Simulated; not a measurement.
# S8Te4K2Cu2, a composed functional: a self-consistent calculation at fixed positions

Program: an electronic-structure code (development build), plane waves with its own PAW datasets. The cell is a known structure type with other elements put in, then strained and with its atoms displaced. It was generated, and needn't be a real material.

## Input

Lengths are in Å, energies in eV and positions fractional. Keys for the starting density, mixing and convergence are left out.

```yaml
crystal:
  lattice:
    - [3.876791, 0.013538, -0.123547]
    - [1.915512, -6.896918, 0.013274]
    - [0.427774, 0.153727, -13.787287]
  atoms:
    - { symbol: S, position: [0.226941, 0.484146, 0.384244] }
    - { symbol: S, position: [0.764287, 0.54729, 0.882511] }
    - { symbol: S, position: [0.723353, 0.526116, 0.613423] }
    - { symbol: S, position: [0.186764, 0.514026, 0.119884] }
    - { symbol: Te, position: [0.379223, 0.265785, 0.930676] }
    - { symbol: Te, position: [0.647316, 0.683735, 0.44467] }
    - { symbol: Te, position: [0.605047, 0.743922, 0.045065] }
    - { symbol: Te, position: [0.31804, 0.278896, 0.570244] }
    - { symbol: S, position: [0.02706, 0.954249, 0.019208] }
    - { symbol: S, position: [0.044589, 0.001331, 0.506886] }
    - { symbol: K, position: [0.143966, 0.765659, 0.75177] }
    - { symbol: K, position: [0.860874, 0.247308, 0.243954] }
    - { symbol: S, position: [0.462536, 0.146021, 0.755941] }
    - { symbol: S, position: [0.523526, 0.893494, 0.250906] }
    - { symbol: Cu, position: [0.829641, 0.296708, 0.774385] }
    - { symbol: Cu, position: [0.047367, 0.652317, 0.258756] }
kpoints:
  mp_grid: { grid: [5, 3, 2], shift: [0.0, 0.5, 0.5] }
magnetization:
  spin_polarized: false
scf:
  occupations: { method: fermi_dirac }
  lower_state_search: "off"
hamiltonian:
  pseudopotentials: { kind: paw }
  xc: { exchange: { b88: 0.42, rpbe: 0.58 }, correlation: lyp }
basis:
  ecutwfc: 420
```

## Result

- Free energy: -51562.4889 eV per cell, -3222.6556 eV per atom (its zero depends on the PAW datasets)
- Energy extrapolated to zero smearing: -51562.3381 eV per cell
- Valence electrons: 168
- k-points at the start of the run: 15
- Spin: not polarised

Electrons near each atom are the smooth valence density's integral over a sphere (radii in Å: S 1.32, Te 1.40, K 1.40, Cu 1.40). The spheres may overlap, only waves up to 11 Å⁻¹ are summed, and the values aren't ionic charges.

| Atom | Electrons |
|---|---|
| S 1 | 5.53 |
| S 2 | 5.40 |
| S 3 | 5.37 |
| S 4 | 5.46 |
| Te 5 | 13.97 |
| Te 6 | 14.01 |
| Te 7 | 14.03 |
| Te 8 | 13.98 |
| S 9 | 5.39 |
| S 10 | 5.16 |
| K 11 | 7.87 |
| K 12 | 7.88 |
| S 13 | 5.61 |
| S 14 | 5.24 |
| Cu 15 | 18.98 |
| Cu 16 | 18.97 |

Long-wave Fourier components of the smooth valence density, as its integral over the cell times exp(-iG·r), in electrons:

| h k l | d, Å | Re | Im |
|---|---|---|---|
| 0 0 1 | 13.764 | 2.57 | 2.71 |
| 0 1 0 | 6.902 | -27.6 | -0.67 |
| 0 0 2 | 6.882 | -7.74 | 7.08 |
| 0 1 -1 | 6.224 | -35.9 | -5.07 |
| 0 1 1 | 6.117 | 46.7 | 5.07 |
| 0 1 -2 | 4.927 | 4.69 | 12.9 |
| 0 1 2 | 4.822 | 10.4 | 1.47 |
| 0 0 3 | 4.588 | -4.84 | 4.91 |
| 0 1 -3 | 3.860 | -15.1 | 16.3 |
| 0 1 3 | 3.783 | 20.0 | 7.64 |
| 1 0 0 | 3.733 | 4.17 | 5.41 |
| 1 1 0 | 3.722 | -13.7 | -0.34 |
| 1 0 1 | 3.665 | -8.14 | -6.57 |
| 1 1 1 | 3.643 | 14.4 | 15.2 |

This state isn't known to be the ground state.
